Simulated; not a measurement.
# HgCl, a composed functional: a self-consistent calculation at fixed positions

Program: an electronic-structure code (development build), plane waves with its own PAW datasets. The cell is a known structure type with other elements put in, at an estimated volume. It was generated, and needn't be a real material.

## Input

Lengths are in Å, energies in eV and positions fractional. Keys for the starting density, mixing and convergence are left out.

```yaml
crystal:
  lattice:
    - [0.0, 2.93488, 2.93488]
    - [2.93488, 0.0, 2.93488]
    - [2.93488, 2.93488, 0.0]
  atoms:
    - { symbol: Hg, position: [0.0, 0.0, 0.0] }
    - { symbol: Cl, position: [0.5, 0.5, 0.5] }
kpoints:
  mp_grid: { grid: [3, 3, 3], shift: [0, 0, 0] }
magnetization:
  spin_polarized: false
scf:
  occupations: { method: fermi_dirac }
hamiltonian:
  pseudopotentials: { kind: paw }
  xc: { preset: r2scan0, exx: 0.231 }
basis:
  ecutwfc: 500
```

## Result

The hybrid ran on the mesh above. Its free energy and density were then corrected to a 5×5×5 mesh, by adding the change that an r2SCAN run showed between the two meshes.

- Free energy: -14908.9913 eV per cell, -7454.4956 eV per atom (its zero depends on the PAW datasets)
- Valence electrons: 27
- k-points at the start of the run: 4
- Spin: not polarised

Electrons near each atom are the smooth valence density's integral over a sphere (radii in Å: Hg 1.40, Cl 1.28). The spheres may overlap, only waves up to 11 Å⁻¹ are summed, and the values aren't ionic charges.

| Atom | Electrons |
|---|---|
| Hg 1 | 18.42 |
| Cl 2 | 6.14 |

Long-wave Fourier components of the smooth valence density, as the integral over the cell of the density times exp(-iG·r), in electrons:

| h k l | d, Å | Re | Im |
|---|---|---|---|
| 0 0 1 | 3.389 | 9.65 | 0.00 |
| 0 1 0 | 3.389 | 9.65 | 0.00 |
| 1 0 0 | 3.389 | 9.65 | 0.00 |
| 1 1 1 | 3.389 | 9.65 | 0.00 |
| 0 1 1 | 2.935 | 15.7 | 0.00 |
| 1 0 1 | 2.935 | 15.7 | 0.00 |
| 1 1 0 | 2.935 | 15.7 | 0.00 |
| 0 1 -1 | 2.075 | 9.84 | 0.00 |
| 1 0 -1 | 2.075 | 9.84 | 0.00 |
| 1 1 2 | 2.075 | 9.84 | 0.00 |
| 1 2 1 | 2.075 | 9.84 | 0.00 |
| 1 -1 0 | 2.075 | 9.84 | 0.00 |
| 2 1 1 | 2.075 | 9.84 | 0.00 |
| 0 1 2 | 1.770 | 5.54 | 0.00 |

This state isn't known to be the ground state.
